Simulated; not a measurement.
# Zr2Se2Si2, r2SCAN: a self-consistent calculation at fixed positions

Program: an electronic-structure code (development build), plane waves with its own PAW datasets. The cell is a known structure type with other elements put in, at an estimated volume. It was generated, and needn't be a real material.

## Input

Lengths are in Å, energies in eV and positions fractional. Keys for the starting density, mixing and convergence are left out.

```yaml
crystal:
  lattice:
    - [3.683715, 0.0, 0.0]
    - [0.0, 3.683715, 0.0]
    - [0.0, 0.0, 8.221265]
  atoms:
    - { symbol: Zr, position: [0.0, 0.5, 0.263] }
    - { symbol: Zr, position: [0.5, 0.0, 0.737] }
    - { symbol: Se, position: [0.0, 0.5, 0.62] }
    - { symbol: Se, position: [0.5, 0.0, 0.38] }
    - { symbol: Si, position: [0.0, 0.0, 0.0] }
    - { symbol: Si, position: [0.5, 0.5, 0.0] }
kpoints:
  mp_grid: { grid: [5, 5, 3], shift: [0.0, 0.0, 0.0] }
magnetization:
  spin_polarized: false
scf:
  occupations: { method: fermi_dirac, width: 0.017 }
  lower_state_search: "off"
hamiltonian:
  pseudopotentials: { kind: paw }
  xc: r2scan
basis:
  ecutwfc: 500
```

## Result

- Free energy: -20631.5295 eV per cell, -3438.5882 eV per atom (its zero depends on the PAW datasets)
- Energy extrapolated to zero smearing: -20631.5279 eV per cell
- Valence electrons: 64
- k-points at the start of the run: 12
- Spin: not polarised

Electrons near each atom are the smooth valence density's integral over a sphere (radii in Å: Zr 1.40, Se 1.40, Si 1.40). The spheres may overlap, only waves up to 11 Å⁻¹ are summed, and the values aren't ionic charges.

| Atom | Electrons |
|---|---|
| Zr 1 | 10.01 |
| Zr 2 | 10.01 |
| Se 3 | 15.25 |
| Se 4 | 15.25 |
| Si 5 | 3.47 |
| Si 6 | 3.47 |

Long-wave Fourier components of the smooth valence density, as its integral over the cell times exp(-iG·r), in electrons:

| h k l | d, Å | Re | Im |
|---|---|---|---|
| 0 0 1 | 8.221 | -16.9 | 0.00 |
| 0 0 2 | 4.111 | -9.92 | 0.00 |
| 0 1 1 | 3.362 | 0.00 | -2.74 |
| 0 1 -1 | 3.362 | 0.00 | 2.74 |
| 1 0 1 | 3.362 | 0.00 | 2.74 |
| 1 0 -1 | 3.362 | 0.00 | -2.74 |
| 0 1 2 | 2.743 | 0.00 | 18.9 |
| 0 1 -2 | 2.743 | 0.00 | -18.9 |
| 1 0 2 | 2.743 | 0.00 | -18.9 |
| 1 0 -2 | 2.743 | 0.00 | 18.9 |
| 0 0 3 | 2.740 | 16.9 | 0.00 |
| 1 1 0 | 2.605 | -28.3 | 0.00 |
| 1 -1 0 | 2.605 | -28.3 | 0.00 |
| 1 1 1 | 2.483 | 15.6 | 0.00 |

This state isn't known to be the ground state.
